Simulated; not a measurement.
# N2Ti2I2, PBE: a self-consistent calculation at fixed positions

Program: an electronic-structure code (development build), plane waves with its own PAW datasets. The cell is strained, with displaced atoms. It was generated, and needn't be a real material.

## Input

Lengths are in Å, energies in eV and positions fractional. Keys for the starting density, mixing and convergence are left out.

```yaml
crystal:
  lattice:
    - [3.897011, -0.001044, 0.034179]
    - [-0.000931, 3.405316, 0.009494]
    - [0.077663, 0.024187, 9.180148]
  atoms:
    - { symbol: "N", position: [0.006277, 0.042234, 0.973607] }
    - { symbol: "N", position: [0.463589, 0.504633, 0.030849] }
    - { symbol: Ti, position: [0.987541, 0.483089, 0.075129] }
    - { symbol: Ti, position: [0.505376, 0.969484, 0.916098] }
    - { symbol: I, position: [0.01784, 5.0e-06, 0.306511] }
    - { symbol: I, position: [0.529779, 0.501542, 0.682689] }
kpoints:
  mp_grid: { grid: [5, 5, 2], shift: [0.0, 0.5, 0.0] }
magnetization:
  spin_polarized: false
scf:
  occupations: { method: fermi_dirac }
  lower_state_search: "off"
hamiltonian:
  pseudopotentials: { kind: paw }
  xc: pbe
basis:
  ecutwfc: 420
```

## Result

- Free energy: -20799.2759 eV per cell, -3466.5460 eV per atom (its zero depends on the PAW datasets)
- Energy extrapolated to zero smearing: -20799.2751 eV per cell
- Valence electrons: 68
- k-points at the start of the run: 26
- Spin: not polarised

Electrons near each atom are the smooth valence density's integral over a sphere (radii in Å: N 1.02, Ti 1.40, I 1.40). The spheres may overlap, only waves up to 11 Å⁻¹ are summed, and the values aren't ionic charges.

| Atom | Electrons |
|---|---|
| N 1 | 5.11 |
| N 2 | 5.05 |
| Ti 3 | 12.02 |
| Ti 4 | 11.60 |
| I 5 | 15.19 |
| I 6 | 15.18 |

Long-wave Fourier components of the smooth valence density, as its integral over the cell times exp(-iG·r), in electrons:

| h k l | d, Å | Re | Im |
|---|---|---|---|
| 0 0 1 | 9.179 | 17.0 | -0.03 |
| 0 0 2 | 4.590 | -0.85 | -0.96 |
| 1 0 0 | 3.897 | 0.24 | 0.77 |
| 1 0 1 | 3.609 | -2.20 | -28.4 |
| 1 0 -1 | 3.565 | 4.16 | 26.9 |
| 0 1 0 | 3.405 | -0.24 | -0.11 |
| 0 1 1 | 3.198 | -0.75 | -11.7 |
| 0 1 -1 | 3.187 | 1.27 | 11.0 |
| 0 0 3 | 3.060 | 26.0 | 1.73 |
| 1 0 2 | 2.996 | 1.90 | 3.38 |
| 1 0 -2 | 2.946 | -2.25 | -4.86 |
| 0 1 2 | 2.742 | -2.88 | 25.8 |
| 0 1 -2 | 2.728 | -0.30 | -26.8 |
| 1 -1 0 | 2.565 | 10.6 | 0.61 |

This state isn't known to be the ground state.
